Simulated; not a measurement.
# S3ZrCa, a composed functional: a self-consistent calculation at fixed positions

Program: an electronic-structure code (development build), plane waves with its own PAW datasets. The cell is a known structure type with other elements put in, at an estimated volume. It was generated, and needn't be a real material.

## Input

Lengths are in Å, energies in eV and positions fractional. Keys for the starting density, mixing and convergence are left out.

```yaml
crystal:
  lattice:
    - [4.718784, 0.0, 0.0]
    - [0.0, 4.718784, 0.0]
    - [0.0, 0.0, 4.718784]
  atoms:
    - { symbol: S, position: [0.5, 0.5, 0.0] }
    - { symbol: S, position: [0.0, 0.5, 0.5] }
    - { symbol: S, position: [0.5, 0.0, 0.5] }
    - { symbol: Zr, position: [0.5, 0.5, 0.5] }
    - { symbol: Ca, position: [0.0, 0.0, 0.0] }
kpoints:
  mp_grid: { grid: [2, 2, 2], shift: [0, 0, 0] }
magnetization:
  spin_polarized: false
scf:
  occupations: { method: cold, width: 0.0461 }
hamiltonian:
  pseudopotentials: { kind: paw }
  xc:
    exchange: pbe
    correlation: pbe
    exx: { coeff: 0.284, omega: 0.134 }
basis:
  ecutwfc: 420
```

## Result

The hybrid ran on the mesh above. Its free energy and density were then corrected to a 4×4×4 mesh, by adding the change that a PBE run showed between the two meshes.

- Free energy: -8719.6528 eV per cell, -1743.9306 eV per atom (its zero depends on the PAW datasets)
- Valence electrons: 40
- k-points at the start of the run: 4
- Spin: not polarised

Electrons near each atom are the smooth valence density's integral over a sphere (radii in Å: S 1.32, Zr 1.40, Ca 1.40). The spheres may overlap, only waves up to 11 Å⁻¹ are summed, and the values aren't ionic charges.

| Atom | Electrons |
|---|---|
| S 1 | 5.66 |
| S 2 | 5.66 |
| S 3 | 5.66 |
| Zr 4 | 10.49 |
| Ca 5 | 8.15 |

Long-wave Fourier components of the smooth valence density, as its integral over the cell times exp(-iG·r), in electrons:

| h k l | d, Å | Re | Im |
|---|---|---|---|
| 0 0 1 | 4.719 | -5.68 | 0.00 |
| 0 1 0 | 4.719 | -5.68 | 0.00 |
| 1 0 0 | 4.719 | -5.68 | 0.00 |
| 0 1 1 | 3.337 | 9.25 | 0.00 |
| 0 1 -1 | 3.337 | 9.25 | 0.00 |
| 1 0 1 | 3.337 | 9.25 | 0.00 |
| 1 0 -1 | 3.337 | 9.25 | 0.00 |
| 1 1 0 | 3.337 | 9.25 | 0.00 |
| 1 -1 0 | 3.337 | 9.25 | 0.00 |
| 1 1 1 | 2.724 | 6.67 | 0.00 |
| 1 1 -1 | 2.724 | 6.67 | 0.00 |
| 1 -1 1 | 2.724 | 6.67 | 0.00 |
| 1 -1 -1 | 2.724 | 6.67 | 0.00 |
| 0 0 2 | 2.359 | 13.4 | 0.00 |

This state isn't known to be the ground state.
